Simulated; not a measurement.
# Cr2CdS4, PBE: a self-consistent calculation at fixed positions

Program: an electronic-structure code (development build), plane waves with its own PAW datasets. The cell is a known structure type with other elements put in, at an estimated volume. It was generated, and needn't be a real material.

## Input

Lengths are in Å, energies in eV and positions fractional. Keys for the starting density, mixing and convergence are left out.

```yaml
crystal:
  lattice:
    - [0.0, 5.481213, 0.0]
    - [5.481213, 0.0, 0.0]
    - [2.740606, 2.740606, -4.951375]
  atoms:
    - { symbol: Cr, position: [0.5, 0.5, 0.0], spin: 3, spin_axis: [0.33568, 0.72077, -0.60647] }
    - { symbol: Cr, position: [0.75, 0.25, 0.5], spin: 3, spin_axis: [-0.48304, 0.0711, 0.8727] }
    - { symbol: Cd, position: [0.0, 0.0, 0.0] }
    - { symbol: S, position: [0.4, 0.41, 0.72] }
    - { symbol: S, position: [0.59, 0.12, 0.28] }
    - { symbol: S, position: [0.88, 0.87, 0.72] }
    - { symbol: S, position: [0.13, 0.6, 0.28] }
kpoints:
  mp_grid: { grid: [4, 4, 4], shift: [0.0, 0.0, 0.5] }
magnetization:
  noncollinear: true
  spin_orbit: false
scf:
  occupations: { method: fermi_dirac }
hamiltonian:
  pseudopotentials: { kind: paw }
  xc: pbe
basis:
  ecutwfc: 420
```

## Result

- Free energy: -18621.1773 eV per cell, -2660.1682 eV per atom (its zero depends on the PAW datasets)
- Energy extrapolated to zero smearing: -18621.1238 eV per cell
- Valence electrons: 72
- k-points at the start of the run: 12
- Spin: spinor wavefunctions
- Total spin moment of the cell: about (-0.9, 5.7, 1.7) μB

Electrons near each atom are the smooth valence density's integral over a sphere (radii in Å: Cr 1.40, Cd 1.40, S 1.32). The spheres may overlap, only waves up to 11 Å⁻¹ are summed, and the values aren't ionic charges. The spin moments are the program's own, under a smooth weight round each atom that overlaps its neighbours', so an atom can show some of a neighbour's spin and they needn't add up to the total.

| Atom | Electrons | Spin moment (x, y, z), μB |
|---|---|---|
| Cr 1 | 13.44 | -0.42, 2.51, 0.76 |
| Cr 2 | 13.56 | -0.40, 2.39, 0.73 |
| Cd 3 | 18.85 | -0.01, 0.03, 0.01 |
| S 4 | 5.43 | 0.00, 0.02, 0.01 |
| S 5 | 5.43 | 0.00, 0.02, 0.01 |
| S 6 | 5.43 | 0.00, 0.02, 0.01 |
| S 7 | 5.43 | 0.00, 0.02, 0.01 |

Long-wave Fourier components of the smooth valence density, as its integral over the cell times exp(-iG·r), in electrons:

| h k l | d, Å | Re | Im |
|---|---|---|---|
| 0 0 1 | 4.951 | 13.6 | 0.00 |
| 0 1 0 | 4.796 | 4.06 | -11.2 |
| 1 0 0 | 4.796 | 4.06 | 11.2 |
| 1 0 1 | 4.796 | 4.06 | -11.2 |
| 0 1 1 | 4.796 | 4.06 | 11.2 |
| 1 1 1 | 3.876 | 15.5 | 0.00 |
| 1 -1 0 | 3.876 | 15.5 | 0.00 |
| 1 1 0 | 3.052 | 32.4 | 10.6 |
| 1 1 2 | 3.052 | 32.4 | -10.6 |
| 1 -1 1 | 3.052 | 32.4 | 10.6 |
| 1 -1 -1 | 3.052 | 32.4 | -10.6 |
| 0 1 2 | 2.828 | 4.73 | -9.05 |
| 0 1 -1 | 2.828 | 4.73 | 9.05 |
| 1 0 2 | 2.828 | 4.73 | 9.05 |

This state isn't known to be the ground state.
